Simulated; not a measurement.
# W, HSE06: a self-consistent calculation at fixed positions

Program: an electronic-structure code (development build), plane waves with its own PAW datasets. The cell is a known structure type with other elements put in, at an estimated volume. It was generated, and needn't be a real material.

## Input

Lengths are in Å, energies in eV and positions fractional. Keys for the starting density, mixing and convergence are left out.

```yaml
crystal:
  lattice:
    - [-1.600458, 1.600458, 1.600458]
    - [1.600458, -1.600458, 1.600458]
    - [1.600458, 1.600458, -1.600458]
  atoms:
    - { symbol: W, position: [0.0, 0.0, 0.0] }
kpoints:
  mp_grid: { grid: [5, 5, 5], shift: [0, 0, 0] }
magnetization:
  spin_polarized: false
scf:
  occupations: { method: fermi_dirac }
hamiltonian:
  pseudopotentials: { kind: paw }
  xc: hse06
basis:
  ecutwfc: 420
```

## Result

The hybrid ran on the mesh above. Its free energy and density were then corrected to a 8×8×8 mesh, by adding the change that a PBE run showed between the two meshes.

- Free energy: -10385.7407 eV per cell, -10385.7407 eV per atom (its zero depends on the PAW datasets)
- Valence electrons: 14
- k-points at the start of the run: 10
- Spin: not polarised

Electrons near each atom are the smooth valence density's integral over a sphere (radii in Å: W 1.40). The spheres may overlap, only waves up to 11 Å⁻¹ are summed, and the values aren't ionic charges.

| Atom | Electrons |
|---|---|
| W 1 | 12.55 |

Long-wave Fourier components of the smooth valence density, as its integral over the cell times exp(-iG·r), in electrons:

| h k l | d, Å | Re | Im |
|---|---|---|---|
| 0 1 -1 | 2.263 | 4.83 | 0.00 |
| 1 0 0 | 2.263 | 4.83 | 0.00 |
| 0 0 1 | 2.263 | 4.83 | 0.00 |
| 0 1 0 | 2.263 | 4.83 | 0.00 |
| 1 0 -1 | 2.263 | 4.83 | 0.00 |
| 1 -1 0 | 2.263 | 4.83 | 0.00 |
| 1 1 -1 | 1.601 | 2.18 | 0.00 |
| 1 -1 1 | 1.601 | 2.18 | 0.00 |
| 1 -1 -1 | 1.601 | 2.18 | 0.00 |
| 0 1 1 | 1.307 | 1.07 | 0.00 |
| 0 1 -2 | 1.307 | 1.07 | 0.00 |
| 0 2 -1 | 1.307 | 1.07 | 0.00 |
| 1 0 1 | 1.307 | 1.07 | 0.00 |
| 1 0 -2 | 1.307 | 1.07 | 0.00 |

This state isn't known to be the ground state.
